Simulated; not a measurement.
# Au2Tl2Cl8, PBE: a self-consistent calculation at fixed positions

Program: an electronic-structure code (development build), plane waves with its own PAW datasets. The cell is strained, with displaced atoms. It was generated, and needn't be a real material.

## Input

Lengths are in Å, energies in eV and positions fractional. Keys for the starting density, mixing and convergence are left out.

```yaml
crystal:
  lattice:
    - [-0.003918, 5.806312, 0.017818]
    - [6.195064, -2.907292, 0.036878]
    - [1.971726, -0.030319, -9.283436]
  atoms:
    - { symbol: Au, position: [0.996218, 0.504083, 0.502657] }
    - { symbol: Au, position: [0.504141, 0.507718, 0.002275] }
    - { symbol: Tl, position: [0.226966, 0.004872, 0.747899] }
    - { symbol: Tl, position: [0.774648, 0.004239, 0.247582] }
    - { symbol: Cl, position: [0.796016, 0.130446, 0.569442] }
    - { symbol: Cl, position: [0.669785, 0.871397, 0.934021] }
    - { symbol: Cl, position: [0.200296, 0.872594, 0.429314] }
    - { symbol: Cl, position: [0.321953, 0.11394, 0.068494] }
    - { symbol: Cl, position: [0.718584, 0.539858, 0.644124] }
    - { symbol: Cl, position: [0.189273, 0.465552, 0.856445] }
    - { symbol: Cl, position: [0.279213, 0.454071, 0.360182] }
    - { symbol: Cl, position: [0.815737, 0.539198, 0.145783] }
kpoints:
  mp_grid: { grid: [4, 3, 2], shift: [0.0, 0.0, 0.0] }
magnetization:
  spin_polarized: false
scf:
  occupations: { method: gaussian, width: 0.02 }
  lower_state_search: "off"
hamiltonian:
  pseudopotentials: { kind: paw }
  xc: pbe
basis:
  ecutwfc: 420
```

## Result

- Free energy: -57829.8007 eV per cell, -4819.1501 eV per atom (its zero depends on the PAW datasets)
- Energy extrapolated to zero smearing: -57829.8007 eV per cell
- Valence electrons: 120
- k-points at the start of the run: 14
- Spin: not polarised

Electrons near each atom are the smooth valence density's integral over a sphere (radii in Å: Au 1.40, Tl 1.40, Cl 1.28). The spheres may overlap, only waves up to 11 Å⁻¹ are summed, and the values aren't ionic charges.

| Atom | Electrons |
|---|---|
| Au 1 | 18.12 |
| Au 2 | 18.13 |
| Tl 3 | 11.10 |
| Tl 4 | 11.10 |
| Cl 5 | 6.24 |
| Cl 6 | 6.28 |
| Cl 7 | 6.26 |
| Cl 8 | 6.18 |
| Cl 9 | 6.27 |
| Cl 10 | 6.26 |
| Cl 11 | 6.21 |
| Cl 12 | 6.28 |

Long-wave Fourier components of the smooth valence density, as its integral over the cell times exp(-iG·r), in electrons:

| h k l | d, Å | Re | Im |
|---|---|---|---|
| 0 0 1 | 9.298 | -0.06 | -0.06 |
| 0 1 0 | 6.067 | -17.8 | 0.87 |
| 0 1 1 | 5.623 | 0.57 | 0.64 |
| 1 -1 0 | 5.238 | 3.91 | -0.60 |
| 1 0 0 | 5.237 | 3.43 | 0.56 |
| 1 -1 -1 | 4.755 | 23.6 | 1.47 |
| 1 0 1 | 4.730 | -23.3 | 0.22 |
| 0 1 -1 | 4.671 | 0.43 | 1.40 |
| 0 0 2 | 4.649 | 19.9 | -1.45 |
| 1 0 -1 | 4.413 | -43.1 | 0.13 |
| 1 -1 1 | 4.394 | 42.5 | 1.29 |
| 0 1 2 | 4.109 | -39.0 | 1.74 |
| 1 -1 -2 | 3.648 | 12.4 | -0.36 |
| 1 0 2 | 3.626 | 12.9 | 0.23 |

This state isn't known to be the ground state.
